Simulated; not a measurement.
# Na6F2Se8, a composed functional: a self-consistent calculation at fixed positions

Program: an electronic-structure code (development build), plane waves with its own PAW datasets. The cell is a known structure type with other elements put in, then strained and with its atoms displaced. It was generated, and needn't be a real material.

## Input

Lengths are in Å, energies in eV and positions fractional. Keys for the starting density, mixing and convergence are left out.

```yaml
crystal:
  lattice:
    - [7.126511, -0.000422, -0.009354]
    - [-0.000422, 7.108999, 0.030775]
    - [-0.009521, 0.031325, 7.232419]
  atoms:
    - { symbol: Na, position: [0.991434, 0.499415, 0.422771] }
    - { symbol: Na, position: [0.498295, 0.003046, 0.568885] }
    - { symbol: Na, position: [0.501351, 0.010537, 0.069772] }
    - { symbol: Na, position: [0.986051, 0.497527, 0.938799] }
    - { symbol: Na, position: [0.975801, 0.995747, 0.00259] }
    - { symbol: Na, position: [0.503953, 0.498197, 0.49987] }
    - { symbol: F, position: [0.005388, 0.003798, 0.492237] }
    - { symbol: F, position: [0.507342, 0.507508, 0.989995] }
    - { symbol: Se, position: [0.310003, 0.344509, 0.178407] }
    - { symbol: Se, position: [0.334844, 0.695261, 0.837187] }
    - { symbol: Se, position: [0.702736, 0.643219, 0.157346] }
    - { symbol: Se, position: [0.644609, 0.314448, 0.826502] }
    - { symbol: Se, position: [0.8165, 0.1583, 0.327855] }
    - { symbol: Se, position: [0.835374, 0.817982, 0.670342] }
    - { symbol: Se, position: [0.193034, 0.849545, 0.334358] }
    - { symbol: Se, position: [0.142416, 0.188301, 0.678965] }
kpoints:
  mp_grid: { grid: [3, 3, 3], shift: [0.0, 0.5, 0.0] }
magnetization:
  spin_polarized: false
scf:
  occupations: { method: fermi_dirac }
  lower_state_search: "off"
hamiltonian:
  pseudopotentials: { kind: paw }
  xc: { exchange: { rpbe: 0.18, rpw86: 0.82 }, correlation: pbesol }
basis:
  ecutwfc: 420
```

## Result

- Free energy: -54640.1514 eV per cell, -3415.0095 eV per atom (its zero depends on the PAW datasets)
- Energy extrapolated to zero smearing: -54640.0667 eV per cell
- Valence electrons: 196
- k-points at the start of the run: 14
- Spin: not polarised

Electrons near each atom are the smooth valence density's integral over a sphere (radii in Å: Na 1.40, F 0.96, Se 1.40). The spheres may overlap, only waves up to 11 Å⁻¹ are summed, and the values aren't ionic charges.

| Atom | Electrons |
|---|---|
| Na 1 | 8.29 |
| Na 2 | 8.29 |
| Na 3 | 8.28 |
| Na 4 | 8.31 |
| Na 5 | 8.25 |
| Na 6 | 8.23 |
| F 7 | 6.67 |
| F 8 | 6.67 |
| Se 9 | 14.77 |
| Se 10 | 14.79 |
| Se 11 | 14.85 |
| Se 12 | 14.85 |
| Se 13 | 14.84 |
| Se 14 | 14.79 |
| Se 15 | 14.82 |
| Se 16 | 14.79 |

Long-wave Fourier components of the smooth valence density, as its integral over the cell times exp(-iG·r), in electrons:

| h k l | d, Å | Re | Im |
|---|---|---|---|
| 0 0 1 | 7.232 | 1.54 | -0.28 |
| 1 0 0 | 7.127 | 1.49 | 2.84 |
| 0 1 0 | 7.109 | 0.12 | -1.59 |
| 0 1 1 | 5.092 | -24.1 | 2.77 |
| 1 0 -1 | 5.083 | -19.9 | 4.14 |
| 1 0 1 | 5.069 | -21.4 | -0.24 |
| 0 1 -1 | 5.048 | -21.3 | 0.13 |
| 1 -1 0 | 5.033 | 19.3 | -2.04 |
| 1 1 0 | 5.033 | 20.2 | -1.50 |
| 1 -1 -1 | 4.147 | 1.70 | -2.62 |
| 1 1 1 | 4.139 | -1.29 | 2.04 |
| 1 1 -1 | 4.123 | -1.19 | -0.23 |
| 1 -1 1 | 4.116 | -1.70 | 0.38 |
| 0 0 2 | 3.616 | -7.81 | 2.02 |

This state isn't known to be the ground state.
